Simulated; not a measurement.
# Ir4Sb4S4, r2SCAN: a self-consistent calculation at fixed positions

Program: an electronic-structure code (development build), plane waves with its own PAW datasets. The cell is strained, with displaced atoms. It was generated, and needn't be a real material.

## Input

Lengths are in Å, energies in eV and positions fractional. Keys for the starting density, mixing and convergence are left out.

```yaml
crystal:
  lattice:
    - [5.752958, 0.067796, 0.000785]
    - [0.067796, 5.847816, 0.063569]
    - [0.000785, 0.063569, 5.941523]
  atoms:
    - { symbol: Ir, position: [0.998149, 0.252823, 0.995966] }
    - { symbol: Ir, position: [0.003047, 0.746776, 0.502004] }
    - { symbol: Ir, position: [0.502551, 0.262175, 0.491975] }
    - { symbol: Ir, position: [0.492938, 0.739928, 0.000404] }
    - { symbol: Sb, position: [0.378342, 0.61858, 0.382246] }
    - { symbol: Sb, position: [0.612395, 0.373284, 0.875196] }
    - { symbol: Sb, position: [0.119961, 0.630689, 0.871397] }
    - { symbol: Sb, position: [0.878275, 0.374834, 0.382496] }
    - { symbol: S, position: [0.618518, 0.875354, 0.620621] }
    - { symbol: S, position: [0.378358, 0.128439, 0.122295] }
    - { symbol: S, position: [0.872618, 0.874091, 0.126454] }
    - { symbol: S, position: [0.125522, 0.12383, 0.622945] }
kpoints:
  mp_grid: { grid: [3, 3, 3], shift: [0.5, 0.5, 0.0] }
magnetization:
  spin_polarized: false
scf:
  occupations: { method: fermi_dirac, width: 0.03 }
  lower_state_search: "off"
hamiltonian:
  pseudopotentials: { kind: paw }
  xc: r2scan
basis:
  ecutwfc: 500
```

## Result

- Free energy: -77417.5162 eV per cell, -6451.4597 eV per atom (its zero depends on the PAW datasets)
- Energy extrapolated to zero smearing: -77417.5162 eV per cell
- Valence electrons: 152
- k-points at the start of the run: 14
- Spin: not polarised

Electrons near each atom are the smooth valence density's integral over a sphere (radii in Å: Ir 1.40, Sb 1.40, S 1.32). The spheres may overlap, only waves up to 11 Å⁻¹ are summed, and the values aren't ionic charges.

| Atom | Electrons |
|---|---|
| Ir 1 | 16.53 |
| Ir 2 | 16.65 |
| Ir 3 | 16.73 |
| Ir 4 | 16.59 |
| Sb 5 | 13.85 |
| Sb 6 | 13.72 |
| Sb 7 | 13.74 |
| Sb 8 | 13.69 |
| S 9 | 5.57 |
| S 10 | 5.60 |
| S 11 | 5.56 |
| S 12 | 5.58 |

Long-wave Fourier components of the smooth valence density, as the integral over the cell of the density times exp(-iG·r), in electrons:

| h k l | d, Å | Re | Im |
|---|---|---|---|
| 0 0 1 | 5.941 | -1.07 | 0.70 |
| 0 1 0 | 5.846 | -25.0 | -0.16 |
| 1 0 0 | 5.752 | -0.65 | -0.99 |
| 0 1 1 | 4.212 | 0.27 | -0.08 |
| 1 1 0 | 4.149 | 16.7 | 1.25 |
| 1 0 -1 | 4.133 | -1.01 | -1.48 |
| 1 0 1 | 4.132 | 0.23 | 0.59 |
| 0 1 -1 | 4.122 | 2.03 | 0.17 |
| 1 -1 0 | 4.053 | -12.9 | -0.46 |
| 1 1 1 | 3.426 | -8.97 | -25.3 |
| 1 1 -1 | 3.377 | 8.79 | -25.9 |
| 1 -1 -1 | 3.372 | -8.88 | 26.0 |
| 1 -1 1 | 3.325 | 9.26 | 24.5 |
| 0 0 2 | 2.970 | 41.3 | 26.0 |

This state isn't known to be the ground state.
